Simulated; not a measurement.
# Li4Co2Sn2S8, PBE: a self-consistent calculation at fixed positions

Program: an electronic-structure code (development build), plane waves with its own PAW datasets. The cell is strained, with displaced atoms. It was generated, and needn't be a real material.

## Input

Lengths are in Å, energies in eV and positions fractional. Keys for the starting density, mixing and convergence are left out.

```yaml
crystal:
  lattice:
    - [6.471192, 0.09926, 0.094608]
    - [0.105131, 6.815596, -0.017815]
    - [0.120124, -0.02103, 8.166117]
  atoms:
    - { symbol: Li, position: [0.262208, 0.134921, 0.477553] }
    - { symbol: Li, position: [0.798624, 0.839145, 0.945562] }
    - { symbol: Li, position: [0.315319, 0.659116, 0.20962] }
    - { symbol: Li, position: [0.797093, 0.375857, 0.707896] }
    - { symbol: Co, position: [0.789462, 0.317974, 0.20595] }
    - { symbol: Co, position: [0.299075, 0.68193, 0.685389] }
    - { symbol: Sn, position: [0.297255, 0.215148, 0.940626] }
    - { symbol: Sn, position: [0.811374, 0.809655, 0.441165] }
    - { symbol: S, position: [0.435778, 0.359496, 0.201356] }
    - { symbol: S, position: [0.922706, 0.686917, 0.701546] }
    - { symbol: S, position: [0.914502, 0.181432, 0.950973] }
    - { symbol: S, position: [0.414124, 0.812532, 0.450033] }
    - { symbol: S, position: [0.423796, 0.854645, 0.961916] }
    - { symbol: S, position: [0.922481, 0.155473, 0.437524] }
    - { symbol: S, position: [0.435426, 0.332476, 0.70094] }
    - { symbol: S, position: [0.929564, 0.659701, 0.211341] }
kpoints:
  mp_grid: { grid: [3, 3, 3], shift: [0.0, 0.0, 0.0] }
magnetization:
  spin_polarized: false
scf:
  occupations: { method: cold, width: 0.2953 }
  lower_state_search: "off"
hamiltonian:
  pseudopotentials: { kind: paw }
  xc: pbe
basis:
  ecutwfc: 420
```

## Result

- Free energy: -30343.2352 eV per cell, -1896.4522 eV per atom (its zero depends on the PAW datasets)
- Energy extrapolated to zero smearing: -30343.1576 eV per cell
- Valence electrons: 122
- k-points at the start of the run: 14
- Spin: not polarised

Electrons near each atom are the smooth valence density's integral over a sphere (radii in Å: Li 1.40, Co 1.39, Sn 1.40, S 1.32). The spheres may overlap, only waves up to 11 Å⁻¹ are summed, and the values aren't ionic charges.

| Atom | Electrons |
|---|---|
| Li 1 | 2.83 |
| Li 2 | 2.79 |
| Li 3 | 3.09 |
| Li 4 | 2.85 |
| Co 5 | 16.34 |
| Co 6 | 16.24 |
| Sn 7 | 12.29 |
| Sn 8 | 12.40 |
| S 9 | 5.31 |
| S 10 | 5.37 |
| S 11 | 5.28 |
| S 12 | 5.35 |
| S 13 | 5.21 |
| S 14 | 5.32 |
| S 15 | 5.38 |
| S 16 | 5.40 |

Long-wave Fourier components of the smooth valence density, as its integral over the cell times exp(-iG·r), in electrons:

| h k l | d, Å | Re | Im |
|---|---|---|---|
| 0 0 1 | 8.163 | -2.16 | -1.08 |
| 0 1 0 | 6.813 | -6.52 | 0.62 |
| 1 0 0 | 6.467 | 0.06 | 0.45 |
| 0 1 -1 | 5.246 | 14.4 | -26.2 |
| 0 1 1 | 5.216 | -15.8 | -25.0 |
| 1 0 1 | 5.143 | 25.0 | -15.1 |
| 1 0 -1 | 4.998 | -33.0 | 2.69 |
| 1 1 0 | 4.764 | 9.75 | -0.10 |
| 1 -1 0 | 4.620 | -5.26 | 1.51 |
| 1 1 1 | 4.147 | -12.7 | -7.36 |
| 1 1 -1 | 4.084 | 1.89 | -5.15 |
| 0 0 2 | 4.082 | -7.73 | -3.96 |
| 1 -1 1 | 4.064 | -7.47 | -2.90 |
| 1 -1 -1 | 3.978 | 4.51 | -9.64 |

This state isn't known to be the ground state.
